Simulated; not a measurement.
# PrSi2Fe2, r2SCAN +U: a self-consistent calculation at fixed positions

Program: an electronic-structure code (development build), plane waves with its own PAW datasets. The cell is strained, with displaced atoms. It was generated, and needn't be a real material.

## Input

Lengths are in Å, energies in eV and positions fractional. Keys for the starting density, mixing and convergence are left out.

```yaml
crystal:
  lattice:
    - [-0.006679, 4.110225, 0.008417]
    - [4.111063, -0.006679, 0.004847]
    - [2.046149, 2.04128, -5.101766]
  atoms:
    - { symbol: Pr, position: [0.977156, 0.997514, 0.986253], spin: 2.0 }
    - { symbol: Si, position: [0.341634, 0.347454, 0.306946] }
    - { symbol: Si, position: [0.676088, 0.624754, 0.721773] }
    - { symbol: Fe, position: [0.709894, 0.276159, 0.495839], spin: 4.0 }
    - { symbol: Fe, position: [0.297493, 0.79348, 0.465333], spin: 4.0 }
kpoints:
  mp_grid: { grid: [5, 5, 4], shift: [0.5, 0.0, 0.5] }
magnetization:
  spin_polarized: true
scf:
  occupations: { method: fermi_dirac }
hamiltonian:
  pseudopotentials: { kind: paw }
  xc: r2scan
  hubbard:
    projectors: all-electron-ortho-atomic
    sites:
      - { species: Fe, l: d, u_eff: 2.55 }
      - { species: Pr, l: f, u_eff: 5.59 }
basis:
  ecutwfc: 500
```

## Result

- Free energy: -17196.5325 eV per cell, -3439.3065 eV per atom (its zero depends on the PAW datasets)
- Energy extrapolated to zero smearing: -17196.5025 eV per cell
- Valence electrons: 53
- k-points at the start of the run: 50
- Spin: collinear
- Total spin moment of the cell: about 2.1 μB

Electrons near each atom are the smooth valence density's integral over a sphere (radii in Å: Pr 1.40, Si 1.40, Fe 1.40). The spheres may overlap, only waves up to 11 Å⁻¹ are summed, and the values aren't ionic charges. The spin moments are the program's own, from other spheres that don't overlap.

| Atom | Electrons | Spin moment, μB |
|---|---|---|
| Pr 1 | 10.36 | 2.02 |
| Si 2 | 3.99 | 0.00 |
| Si 3 | 3.59 | -0.03 |
| Fe 4 | 16.02 | 2.36 |
| Fe 5 | 16.01 | -2.38 |

Long-wave Fourier components of the smooth valence density, as its integral over the cell times exp(-iG·r), in electrons:

| h k l | d, Å | Re | Im |
|---|---|---|---|
| 0 0 1 | 5.108 | -19.9 | -2.49 |
| 1 0 0 | 3.819 | -1.58 | 1.35 |
| 0 1 0 | 3.817 | 6.45 | -0.43 |
| 0 1 1 | 3.811 | 6.37 | 0.65 |
| 1 0 1 | 3.808 | 9.17 | 2.57 |
| 1 -1 0 | 2.911 | -14.4 | -3.93 |
| 1 1 1 | 2.902 | -14.6 | 3.76 |
| 1 0 -1 | 2.628 | 13.5 | -0.82 |
| 0 1 -1 | 2.626 | 2.75 | 1.06 |
| 0 1 2 | 2.619 | 2.75 | 0.68 |
| 1 0 2 | 2.617 | 3.70 | 0.71 |
| 0 0 2 | 2.554 | 22.7 | 5.86 |
| 1 -1 -1 | 2.531 | 23.0 | 1.67 |
| 1 1 0 | 2.528 | 22.5 | -4.01 |

This state isn't known to be the ground state. An open f shell has many self-consistent states, and a run often ends in a higher one.
